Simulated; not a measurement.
# HgCrNi2S4, LDA: a self-consistent calculation at fixed positions

Program: an electronic-structure code (development build), plane waves with its own PAW datasets. The cell is a known structure type with other elements put in, at an estimated volume. It was generated, and needn't be a real material.

## Input

Lengths are in Å, energies in eV and positions fractional. Keys for the starting density, mixing and convergence are left out.

```yaml
crystal:
  lattice:
    - [0.0, 5.42863752, 0.0]
    - [5.42863752, 0.0, 0.0]
    - [2.71431927, 2.71431927, -5.28289659]
  atoms:
    - { symbol: Hg, position: [0.0, 0.0, 0.0] }
    - { symbol: Cr, position: [0.5, 0.5, 0.0], spin: 3, spin_axis: [0.75296, 0.64673, 0.12164] }
    - { symbol: Ni, position: [0.25, 0.75, 0.5], spin: 2, spin_axis: [-0.98915, -0.12189, 0.08202] }
    - { symbol: Ni, position: [0.75, 0.25, 0.5], spin: 2, spin_axis: [-0.78566, -0.59189, -0.18001] }
    - { symbol: S, position: [0.60342, 0.60342, 0.27356] }
    - { symbol: S, position: [0.39658, 0.87698, 0.72644] }
    - { symbol: S, position: [0.12302, 0.12302, 0.27356] }
    - { symbol: S, position: [0.87698, 0.39658, 0.72644] }
kpoints:
  mp_grid: { grid: [4, 4, 4], shift: [0.0, 0.0, 0.0] }
magnetization:
  noncollinear: true
  spin_orbit: false
scf:
  occupations: { method: fermi_dirac }
hamiltonian:
  pseudopotentials: { kind: paw }
  xc: lda
basis:
  ecutwfc: 420
```

## Result

- Free energy: -31872.0499 eV per cell, -3984.0062 eV per atom (its zero depends on the PAW datasets)
- Energy extrapolated to zero smearing: -31871.9516 eV per cell
- Valence electrons: 94
- k-points at the start of the run: 20
- Spin: spinor wavefunctions
- Total spin moment of the cell: about (0.3, 0.2, 0.0) μB

Electrons near each atom are the smooth valence density's integral over a sphere (radii in Å: Hg 1.40, Cr 1.40, Ni 1.38, S 1.32). The spheres may overlap, only waves up to 11 Å⁻¹ are summed, and the values aren't ionic charges. The spin moments are the program's own, under a smooth weight round each atom that overlaps its neighbours', so an atom can show some of a neighbour's spin and they needn't add up to the total.

| Atom | Electrons | Spin moment (x, y, z), μB |
|---|---|---|
| Hg 1 | 18.77 | -0.01, -0.01, 0.00 |
| Cr 2 | 13.33 | 1.76, 1.25, 0.22 |
| Ni 3 | 17.78 | -0.60, -0.43, -0.08 |
| Ni 4 | 17.78 | -0.60, -0.43, -0.08 |
| S 5 | 5.43 | -0.08, -0.06, -0.01 |
| S 6 | 5.43 | -0.08, -0.06, -0.01 |
| S 7 | 5.43 | -0.08, -0.06, -0.01 |
| S 8 | 5.43 | -0.08, -0.06, -0.01 |

Long-wave Fourier components of the smooth valence density, as its integral over the cell times exp(-iG·r), in electrons:

| h k l | d, Å | Re | Im |
|---|---|---|---|
| 0 0 1 | 5.283 | -6.31 | 0.00 |
| 0 1 0 | 4.829 | 3.97 | 0.00 |
| 0 1 1 | 4.829 | 3.97 | 0.00 |
| 1 0 0 | 4.829 | 3.97 | 0.00 |
| 1 0 1 | 4.829 | 3.97 | 0.00 |
| 1 1 1 | 3.839 | -4.49 | 0.00 |
| 1 -1 0 | 3.839 | -4.49 | 0.00 |
| 1 1 0 | 3.105 | 49.9 | -10.8 |
| 1 1 2 | 3.105 | 49.9 | 10.8 |
| 1 -1 1 | 3.105 | 49.9 | -10.8 |
| 1 -1 -1 | 3.105 | 49.9 | 10.8 |
| 0 1 2 | 2.955 | 3.62 | 0.00 |
| 0 1 -1 | 2.955 | 3.62 | 0.00 |
| 1 0 2 | 2.955 | 3.62 | 0.00 |

This state isn't known to be the ground state.
